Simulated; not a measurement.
# Br6Ru2Cl, PBE: a self-consistent calculation at fixed positions

Program: an electronic-structure code (development build), plane waves with its own PAW datasets. The cell is a crystal's, with a point defect. It was generated, and needn't be a real material.

## Input

Lengths are in Å, energies in eV and positions fractional. Keys for the starting density, mixing and convergence are left out.

```yaml
crystal:
  lattice:
    - [3.234274, 5.937861, 0.048424]
    - [-3.312156, 5.982826, 0.059242]
    - [-0.009762, 0.056095, 6.288951]
  atoms:
    - { symbol: Br, position: [0.314771, 0.691303, 0.249191] }
    - { symbol: Br, position: [0.277144, 0.02394, 0.747827] }
    - { symbol: Br, position: [0.044597, 0.275813, 0.268246] }
    - { symbol: Br, position: [0.684468, 0.321407, 0.734006] }
    - { symbol: Br, position: [0.71097, 0.034885, 0.289281] }
    - { symbol: Br, position: [0.012267, 0.69733, 0.756974] }
    - { symbol: Ru, position: [0.996833, 0.008249, 0.016581] }
    - { symbol: Ru, position: [0.972868, 0.006843, 0.502956] }
    - { symbol: Cl, position: [0.714162, 0.675668, 0.472237] }
kpoints:
  mp_grid: { grid: [3, 3, 3], shift: [0.0, 0.5, 0.0] }
magnetization:
  spin_polarized: false
scf:
  occupations: { method: fermi_dirac }
  lower_state_search: "off"
hamiltonian:
  pseudopotentials: { kind: paw }
  xc: pbe
basis:
  ecutwfc: 420
```

## Result

- Free energy: -29535.8922 eV per cell, -3281.7658 eV per atom (its zero depends on the PAW datasets)
- Energy extrapolated to zero smearing: -29535.7617 eV per cell
- Valence electrons: 81
- k-points at the start of the run: 14
- Spin: not polarised

Electrons near each atom are the smooth valence density's integral over a sphere (radii in Å: Br 1.40, Ru 1.40, Cl 1.28). The spheres may overlap, only waves up to 11 Å⁻¹ are summed, and the values aren't ionic charges.

| Atom | Electrons |
|---|---|
| Br 1 | 6.03 |
| Br 2 | 6.05 |
| Br 3 | 6.04 |
| Br 4 | 6.05 |
| Br 5 | 6.36 |
| Br 6 | 6.03 |
| Ru 7 | 14.92 |
| Ru 8 | 15.29 |
| Cl 9 | 6.13 |

Long-wave Fourier components of the smooth valence density, as its integral over the cell times exp(-iG·r), in electrons:

| h k l | d, Å | Re | Im |
|---|---|---|---|
| 0 0 1 | 6.288 | -8.36 | -1.98 |
| 1 1 0 | 5.959 | 28.4 | -2.33 |
| 0 1 0 | 5.770 | 28.4 | 1.91 |
| 1 0 0 | 5.705 | 29.8 | 6.15 |
| 1 1 1 | 4.365 | 3.20 | -0.12 |
| 1 1 -1 | 4.287 | 4.04 | 1.81 |
| 0 1 1 | 4.276 | 1.32 | -4.56 |
| 1 0 1 | 4.238 | 1.66 | -8.30 |
| 0 1 -1 | 4.228 | 1.15 | -1.67 |
| 1 0 -1 | 4.213 | 1.03 | -7.38 |
| 1 2 0 | 3.417 | 15.7 | -1.14 |
| 2 1 0 | 3.376 | 12.1 | 2.13 |
| 1 -1 0 | 3.273 | 17.3 | 1.72 |
| 0 0 2 | 3.144 | 5.36 | 0.49 |

This state isn't known to be the ground state.
